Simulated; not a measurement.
# In2Pr2Ag4, PBE: a self-consistent calculation at fixed positions

Program: an electronic-structure code (development build), plane waves with its own PAW datasets. The cell is strained, with displaced atoms. It was generated, and needn't be a real material.

## Input

Lengths are in Å, energies in eV and positions fractional. Keys for the starting density, mixing and convergence are left out.

```yaml
crystal:
  lattice:
    - [-3.505618, 0.068393, 3.468355]
    - [3.477121, -0.02404, 3.439857]
    - [-0.092433, 6.833686, 0.044354]
  atoms:
    - { symbol: In, position: [0.004637, 0.971504, 0.00442] }
    - { symbol: In, position: [0.484288, 0.483603, 0.502441] }
    - { symbol: Pr, position: [0.003993, 0.005827, 0.469622], spin: 2.0 }
    - { symbol: Pr, position: [0.530654, 0.489326, 0.955852], spin: -2.0 }
    - { symbol: Ag, position: [0.97702, 0.50137, 0.240484] }
    - { symbol: Ag, position: [0.507608, 0.989802, 0.756958] }
    - { symbol: Ag, position: [0.006297, 0.536846, 0.74778] }
    - { symbol: Ag, position: [0.510976, 0.989744, 0.235366] }
kpoints:
  mp_grid: { grid: [4, 4, 3], shift: [0.5, 0.5, 0.0] }
magnetization:
  spin_polarized: true
scf:
  occupations: { method: fermi_dirac, width: 0.0164 }
hamiltonian:
  pseudopotentials: { kind: paw }
  xc: pbe
basis:
  ecutwfc: 420
```

## Result

- Free energy: -55428.1900 eV per cell, -6928.5237 eV per atom (its zero depends on the PAW datasets)
- Energy extrapolated to zero smearing: -55428.1873 eV per cell
- Valence electrons: 128
- k-points at the start of the run: 24
- Spin: collinear
- Total spin moment of the cell: about 0.0 μB

Electrons near each atom are the smooth valence density's integral over a sphere (radii in Å: In 1.40, Pr 1.40, Ag 1.40). The spheres may overlap, only waves up to 11 Å⁻¹ are summed, and the values aren't ionic charges. The spin moments are the program's own, from other spheres that don't overlap.

| Atom | Electrons | Spin moment, μB |
|---|---|---|
| In 1 | 11.59 | 0.01 |
| In 2 | 11.55 | -0.01 |
| Pr 3 | 10.55 | 2.07 |
| Pr 4 | 10.62 | -2.02 |
| Ag 5 | 18.20 | 0.01 |
| Ag 6 | 18.23 | -0.01 |
| Ag 7 | 18.25 | -0.01 |
| Ag 8 | 18.18 | 0.01 |

Long-wave Fourier components of the smooth valence density, as its integral over the cell times exp(-iG·r), in electrons:

| h k l | d, Å | Re | Im |
|---|---|---|---|
| 0 0 1 | 6.831 | 2.94 | 0.85 |
| 1 0 0 | 4.930 | 0.08 | 3.79 |
| 0 1 0 | 4.891 | 0.26 | 5.72 |
| 1 0 1 | 4.052 | 4.81 | -1.38 |
| 0 1 -1 | 3.995 | 7.78 | 6.12 |
| 0 1 1 | 3.959 | 1.55 | -1.10 |
| 1 0 -1 | 3.946 | -0.28 | 6.38 |
| 1 -1 0 | 3.490 | -24.8 | -4.87 |
| 1 1 0 | 3.454 | -24.7 | 3.37 |
| 0 0 2 | 3.416 | -26.1 | 1.94 |
| 1 -1 1 | 3.142 | -1.66 | -2.63 |
| 1 1 1 | 3.098 | -7.22 | -0.23 |
| 1 -1 -1 | 3.075 | -3.92 | -3.27 |
| 1 1 -1 | 3.067 | 2.36 | -1.59 |

This state isn't known to be the ground state. An open f shell has many self-consistent states, and a run often ends in a higher one.
